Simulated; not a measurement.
# GeK2Cl6, B3LYP5: a self-consistent calculation at fixed positions

Program: an electronic-structure code (development build), plane waves with its own PAW datasets. The cell is a known structure type with other elements put in, then strained and with its atoms displaced. It was generated, and needn't be a real material.

## Input

Lengths are in Å, energies in eV and positions fractional. Keys for the starting density, mixing and convergence are left out.

```yaml
crystal:
  lattice:
    - [0.003507, 4.910981, 4.904287]
    - [4.910699, 0.002296, 4.905498]
    - [4.909992, 4.911485, 0.003003]
  atoms:
    - { symbol: Ge, position: [0.998622, 0.008291, 0.998074] }
    - { symbol: K, position: [0.237478, 0.270421, 0.252773] }
    - { symbol: K, position: [0.765077, 0.775604, 0.725614] }
    - { symbol: Cl, position: [0.747032, 0.243461, 0.255748] }
    - { symbol: Cl, position: [0.219008, 0.760934, 0.249571] }
    - { symbol: Cl, position: [0.242205, 0.787613, 0.759334] }
    - { symbol: Cl, position: [0.772463, 0.214552, 0.782755] }
    - { symbol: Cl, position: [0.197785, 0.226552, 0.790493] }
    - { symbol: Cl, position: [0.760224, 0.777626, 0.239179] }
kpoints:
  mp_grid: { grid: [2, 2, 2], shift: [0, 0, 0] }
magnetization:
  spin_polarized: false
scf:
  occupations: { method: fermi_dirac }
hamiltonian:
  pseudopotentials: { kind: paw }
  xc: b3lyp5
basis:
  ecutwfc: 420
```

## Result

The hybrid ran on the mesh above. Its free energy and density were then corrected to a 3×3×3 mesh, by adding the change that a BLYP run showed between the two meshes.

- Free energy: -13894.9253 eV per cell, -1543.8806 eV per atom (its zero depends on the PAW datasets)
- Valence electrons: 74
- k-points at the start of the run: 8
- Spin: not polarised

Electrons near each atom are the smooth valence density's integral over a sphere (radii in Å: Ge 1.40, K 1.40, Cl 1.28). The spheres may overlap, only waves up to 11 Å⁻¹ are summed, and the values aren't ionic charges.

| Atom | Electrons |
|---|---|
| Ge 1 | 13.54 |
| K 2 | 7.78 |
| K 3 | 7.79 |
| Cl 4 | 6.24 |
| Cl 5 | 6.26 |
| Cl 6 | 6.28 |
| Cl 7 | 6.32 |
| Cl 8 | 6.40 |
| Cl 9 | 6.26 |

Long-wave Fourier components of the smooth valence density, as its integral over the cell times exp(-iG·r), in electrons:

| h k l | d, Å | Re | Im |
|---|---|---|---|
| 1 1 1 | 5.670 | 17.1 | -0.47 |
| 0 1 0 | 5.666 | 17.5 | -0.66 |
| 0 0 1 | 5.665 | 14.1 | -0.36 |
| 1 0 0 | 5.665 | 17.7 | 0.53 |
| 1 0 1 | 4.910 | 9.24 | 0.48 |
| 0 1 1 | 4.909 | 8.93 | 0.74 |
| 1 1 0 | 4.903 | 9.68 | 0.81 |
| 1 1 2 | 3.472 | 13.3 | 1.21 |
| 1 2 1 | 3.470 | 13.7 | -1.19 |
| 1 -1 0 | 3.470 | 13.3 | 2.67 |
| 2 1 1 | 3.470 | 13.9 | -3.38 |
| 0 1 -1 | 3.469 | 13.4 | -5.57 |
| 1 0 -1 | 3.468 | 13.4 | -2.29 |
| 2 1 2 | 2.961 | 9.38 | 0.07 |

This state isn't known to be the ground state.
